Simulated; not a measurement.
# Sb4I4Te4, r2SCAN: a self-consistent calculation at fixed positions

Program: an electronic-structure code (development build), plane waves with its own PAW datasets. The cell is a crystal's, with a point defect. It was generated, and needn't be a real material.

## Input

Lengths are in Å, energies in eV and positions fractional. Keys for the starting density, mixing and convergence are left out.

```yaml
crystal:
  lattice:
    - [8.936577, -0.050201, -0.277418]
    - [-0.023819, 4.266392, 0.026774]
    - [-0.332085, 0.067548, 10.662586]
  atoms:
    - { symbol: Sb, position: [0.114892, 0.337486, 0.128231] }
    - { symbol: Sb, position: [0.4245, 0.761447, 0.656308] }
    - { symbol: I, position: [0.587792, 0.206995, 0.380113] }
    - { symbol: Sb, position: [0.894184, 0.802438, 0.884895] }
    - { symbol: Te, position: [0.823097, 0.285212, 0.072824] }
    - { symbol: Te, position: [0.6601, 0.688726, 0.52608] }
    - { symbol: Te, position: [0.330708, 0.234982, 0.456251] }
    - { symbol: Te, position: [0.164269, 0.831006, 0.99019] }
    - { symbol: Sb, position: [0.498196, 0.258463, 0.830947] }
    - { symbol: I, position: [0.963042, 0.814103, 0.352765] }
    - { symbol: I, position: [0.026634, 0.156049, 0.6952] }
    - { symbol: I, position: [0.493273, 0.716034, 0.215473] }
kpoints:
  mp_grid: { grid: [2, 4, 2], shift: [0.0, 0.5, 0.0] }
magnetization:
  spin_polarized: false
scf:
  occupations: { method: fermi_dirac }
  lower_state_search: "off"
hamiltonian:
  pseudopotentials: { kind: paw }
  xc: r2scan
basis:
  ecutwfc: 500
```

## Result

- Free energy: -84081.7288 eV per cell, -7006.8107 eV per atom (its zero depends on the PAW datasets)
- Energy extrapolated to zero smearing: -84081.6607 eV per cell
- Valence electrons: 192
- k-points at the start of the run: 8
- Spin: not polarised

Electrons near each atom are the smooth valence density's integral over a sphere (radii in Å: Sb 1.40, I 1.40, Te 1.40). The spheres may overlap, only waves up to 11 Å⁻¹ are summed, and the values aren't ionic charges.

| Atom | Electrons |
|---|---|
| Sb 1 | 13.20 |
| Sb 2 | 13.13 |
| I 3 | 15.29 |
| Sb 4 | 13.04 |
| Te 5 | 14.12 |
| Te 6 | 14.27 |
| Te 7 | 14.19 |
| Te 8 | 14.34 |
| Sb 9 | 12.99 |
| I 10 | 15.06 |
| I 11 | 15.09 |
| I 12 | 15.19 |

Long-wave Fourier components of the smooth valence density, as its integral over the cell times exp(-iG·r), in electrons:

| h k l | d, Å | Re | Im |
|---|---|---|---|
| 0 0 1 | 10.647 | -4.80 | -8.52 |
| 1 0 0 | 8.923 | -4.01 | 1.59 |
| 1 0 -1 | 7.058 | 29.4 | -6.72 |
| 1 0 1 | 6.639 | 37.7 | -1.92 |
| 0 0 2 | 5.323 | 7.63 | 5.51 |
| 1 0 -2 | 4.702 | 18.5 | 8.13 |
| 2 0 0 | 4.462 | 40.5 | -1.09 |
| 1 0 2 | 4.452 | -4.90 | -3.91 |
| 0 1 0 | 4.266 | 10.7 | 0.51 |
| 2 0 -1 | 4.209 | 2.75 | -4.66 |
| 2 0 1 | 4.027 | -19.7 | 5.99 |
| 0 1 1 | 3.977 | -4.13 | 8.02 |
| 0 1 -1 | 3.943 | -3.10 | -11.6 |
| 1 -1 0 | 3.865 | 18.4 | -5.55 |

This state isn't known to be the ground state.
